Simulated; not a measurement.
# Li2In2Te8, r2SCAN: a self-consistent calculation at fixed positions

Program: an electronic-structure code (development build), plane waves with its own PAW datasets. The cell is a known structure type with other elements put in, at an estimated volume. It was generated, and needn't be a real material.

## Input

Lengths are in Å, energies in eV and positions fractional. Keys for the starting density, mixing and convergence are left out.

```yaml
crystal:
  lattice:
    - [4.015723, 0.0, 0.0]
    - [2.007862, -8.049066, 0.0]
    - [0.0, 0.0, -11.072927]
  atoms:
    - { symbol: Li, position: [0.65202, 0.69596, 0.7718] }
    - { symbol: Li, position: [0.34798, 0.30404, 0.2718] }
    - { symbol: In, position: [0.22772, 0.54456, 0.46122] }
    - { symbol: In, position: [0.77228, 0.45544, 0.96122] }
    - { symbol: Te, position: [0.01673, 0.96654, 0.74311] }
    - { symbol: Te, position: [0.98327, 0.03346, 0.24311] }
    - { symbol: Te, position: [0.10126, 0.79748, 0.96034] }
    - { symbol: Te, position: [0.89874, 0.20252, 0.46034] }
    - { symbol: Te, position: [0.27773, 0.44454, 0.69586] }
    - { symbol: Te, position: [0.72227, 0.55546, 0.19586] }
    - { symbol: Te, position: [0.38127, 0.23746, 0.99983] }
    - { symbol: Te, position: [0.61873, 0.76254, 0.49983] }
kpoints:
  mp_grid: { grid: [5, 3, 2], shift: [0.0, 0.5, 0.5] }
magnetization:
  spin_polarized: false
scf:
  occupations: { method: fermi_dirac, width: 0.0935 }
  lower_state_search: "off"
hamiltonian:
  pseudopotentials: { kind: paw }
  xc: r2scan
basis:
  ecutwfc: 500
```

## Result

- Free energy: -67593.7513 eV per cell, -5632.8126 eV per atom (its zero depends on the PAW datasets)
- Energy extrapolated to zero smearing: -67593.6153 eV per cell
- Valence electrons: 160
- k-points at the start of the run: 8
- Spin: not polarised

Electrons near each atom are the smooth valence density's integral over a sphere (radii in Å: Li 1.40, In 1.40, Te 1.40). The spheres may overlap, only waves up to 11 Å⁻¹ are summed, and the values aren't ionic charges.

| Atom | Electrons |
|---|---|
| Li 1 | 2.63 |
| Li 2 | 2.63 |
| In 3 | 11.49 |
| In 4 | 11.49 |
| Te 5 | 13.97 |
| Te 6 | 13.97 |
| Te 7 | 14.00 |
| Te 8 | 14.00 |
| Te 9 | 14.07 |
| Te 10 | 14.07 |
| Te 11 | 14.12 |
| Te 12 | 14.12 |

Long-wave Fourier components of the smooth valence density, as its integral over the cell times exp(-iG·r), in electrons:

| h k l | d, Å | Re | Im |
|---|---|---|---|
| 0 1 0 | 8.049 | -12.5 | 0.00 |
| 0 1 1 | 6.511 | -6.62 | -4.47 |
| 0 1 -1 | 6.511 | 6.62 | -4.47 |
| 0 0 2 | 5.537 | 16.9 | 5.00 |
| 0 1 2 | 4.562 | -13.0 | 6.79 |
| 0 1 -2 | 4.562 | -13.0 | -6.79 |
| 0 2 0 | 4.024 | 9.18 | 0.00 |
| 1 0 0 | 3.896 | 20.1 | 0.00 |
| 1 1 0 | 3.896 | 20.1 | 0.00 |
| 0 2 1 | 3.782 | -25.3 | 12.3 |
| 0 2 -1 | 3.782 | 25.3 | 12.3 |
| 1 0 1 | 3.675 | 18.5 | -2.82 |
| 1 0 -1 | 3.675 | -18.5 | -2.82 |
| 1 1 1 | 3.675 | -18.5 | 2.82 |

This state isn't known to be the ground state.
